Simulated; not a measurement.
# PtYb, PBE: a self-consistent calculation at fixed positions

Program: an electronic-structure code (development build), plane waves with its own PAW datasets. The cell is a known structure type with other elements put in, at an estimated volume. It was generated, and needn't be a real material.

## Input

Lengths are in Å, energies in eV and positions fractional. Keys for the starting density, mixing and convergence are left out.

```yaml
crystal:
  lattice:
    - [3.406286, 0.0, 0.0]
    - [0.0, 3.406286, 0.0]
    - [0.0, 0.0, 3.406286]
  atoms:
    - { symbol: Pt, position: [0.0, 0.0, 0.0] }
    - { symbol: Yb, position: [0.5, 0.5, 0.5] }
kpoints:
  mp_grid: { grid: [5, 5, 5], shift: [0.5, 0.5, 0.5] }
magnetization:
  spin_polarized: false
scf:
  occupations: { method: methfessel_paxton, width: 0.0129 }
  lower_state_search: "off"
hamiltonian:
  pseudopotentials: { kind: paw }
  xc: pbe
basis:
  ecutwfc: 420
```

## Result

- Free energy: -26319.9024 eV per cell, -13159.9512 eV per atom (its zero depends on the PAW datasets)
- Energy extrapolated to zero smearing: -26319.9023 eV per cell
- Valence electrons: 42
- k-points at the start of the run: 10
- Spin: not polarised

Electrons near each atom are the smooth valence density's integral over a sphere (radii in Å: Pt 1.40, Yb 1.40). The spheres may overlap, only waves up to 11 Å⁻¹ are summed, and the values aren't ionic charges.

| Atom | Electrons |
|---|---|
| Pt 1 | 17.03 |
| Yb 2 | 22.20 |

Long-wave Fourier components of the smooth valence density, as the integral over the cell of the density times exp(-iG·r), in electrons:

| h k l | d, Å | Re | Im |
|---|---|---|---|
| 0 0 1 | 3.406 | -5.47 | 0.00 |
| 0 1 0 | 3.406 | -5.47 | 0.00 |
| 1 0 0 | 3.406 | -5.47 | 0.00 |
| 0 1 1 | 2.409 | 22.6 | 0.00 |
| 0 1 -1 | 2.409 | 22.6 | 0.00 |
| 1 0 1 | 2.409 | 22.6 | 0.00 |
| 1 0 -1 | 2.409 | 22.6 | 0.00 |
| 1 1 0 | 2.409 | 22.6 | 0.00 |
| 1 -1 0 | 2.409 | 22.6 | 0.00 |
| 1 1 1 | 1.967 | -5.56 | 0.00 |
| 1 1 -1 | 1.967 | -5.56 | 0.00 |
| 1 -1 1 | 1.967 | -5.56 | 0.00 |
| 1 -1 -1 | 1.967 | -5.56 | 0.00 |
| 0 0 2 | 1.703 | 14.3 | 0.00 |

This state isn't known to be the ground state.
